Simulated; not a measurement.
# V2O8Cl2Co2, RPBE: a self-consistent calculation at fixed positions

Program: an electronic-structure code (development build), plane waves with its own PAW datasets. The cell is a known structure type with other elements put in, at an estimated volume. It was generated, and needn't be a real material.

## Input

Lengths are in Å, energies in eV and positions fractional. Keys for the starting density, mixing and convergence are left out.

```yaml
crystal:
  lattice:
    - [6.63408811, 0.0, 0.0]
    - [0.0, 6.63408811, 0.0]
    - [0.0, 0.0, 5.05002097]
  atoms:
    - { symbol: V, position: [0.75, 0.25, 0.0] }
    - { symbol: V, position: [0.25, 0.75, 0.0] }
    - { symbol: O, position: [0.25, 0.9608, 0.2067] }
    - { symbol: O, position: [0.5392, 0.25, 0.2067] }
    - { symbol: O, position: [0.25, 0.5392, 0.2067] }
    - { symbol: O, position: [0.9608, 0.25, 0.2067] }
    - { symbol: O, position: [0.75, 0.0392, 0.7933] }
    - { symbol: O, position: [0.0392, 0.75, 0.7933] }
    - { symbol: O, position: [0.75, 0.4608, 0.7933] }
    - { symbol: O, position: [0.4608, 0.75, 0.7933] }
    - { symbol: Cl, position: [0.25, 0.25, 0.7091] }
    - { symbol: Cl, position: [0.75, 0.75, 0.2909] }
    - { symbol: Co, position: [0.25, 0.25, 0.2704] }
    - { symbol: Co, position: [0.75, 0.75, 0.7296] }
kpoints:
  mp_grid: { grid: [3, 3, 4], shift: [0.5, 0.5, 0.0] }
magnetization:
  spin_polarized: false
scf:
  occupations: { method: cold, width: 0.0493 }
  lower_state_search: "off"
hamiltonian:
  pseudopotentials: { kind: paw }
  xc: rpbe
basis:
  ecutwfc: 420
```

## Result

- Free energy: -22814.3533 eV per cell, -1629.5967 eV per atom (its zero depends on the PAW datasets)
- Energy extrapolated to zero smearing: -22814.3524 eV per cell
- Valence electrons: 122
- k-points at the start of the run: 9
- Spin: not polarised

Electrons near each atom are the smooth valence density's integral over a sphere (radii in Å: V 1.40, O 0.95, Cl 1.28, Co 1.39). The spheres may overlap, only waves up to 11 Å⁻¹ are summed, and the values aren't ionic charges.

| Atom | Electrons |
|---|---|
| V 1 | 14.23 |
| V 2 | 14.23 |
| O 3 | 5.62 |
| O 4 | 5.62 |
| O 5 | 5.62 |
| O 6 | 5.62 |
| O 7 | 5.62 |
| O 8 | 5.62 |
| O 9 | 5.62 |
| O 10 | 5.62 |
| Cl 11 | 6.14 |
| Cl 12 | 6.14 |
| Co 13 | 16.93 |
| Co 14 | 16.93 |

Long-wave Fourier components of the smooth valence density, as its integral over the cell times exp(-iG·r), in electrons:

| h k l | d, Å | Re | Im |
|---|---|---|---|
| 0 0 1 | 5.050 | 26.1 | 0.00 |
| 1 1 0 | 4.691 | -8.45 | 0.00 |
| 1 -1 0 | 4.691 | 8.45 | 0.00 |
| 0 1 1 | 4.018 | -33.2 | 0.00 |
| 0 1 -1 | 4.018 | 33.2 | 0.00 |
| 1 0 1 | 4.018 | -33.2 | 0.00 |
| 1 0 -1 | 4.018 | 33.2 | 0.00 |
| 1 1 1 | 3.437 | 25.8 | 0.00 |
| 1 1 -1 | 3.437 | 25.8 | 0.00 |
| 1 -1 1 | 3.437 | -25.8 | 0.00 |
| 1 -1 -1 | 3.437 | -25.8 | 0.00 |
| 0 2 0 | 3.317 | -53.1 | 0.00 |
| 2 0 0 | 3.317 | -53.1 | 0.00 |
| 0 2 1 | 2.772 | -11.2 | 0.00 |

This state isn't known to be the ground state.
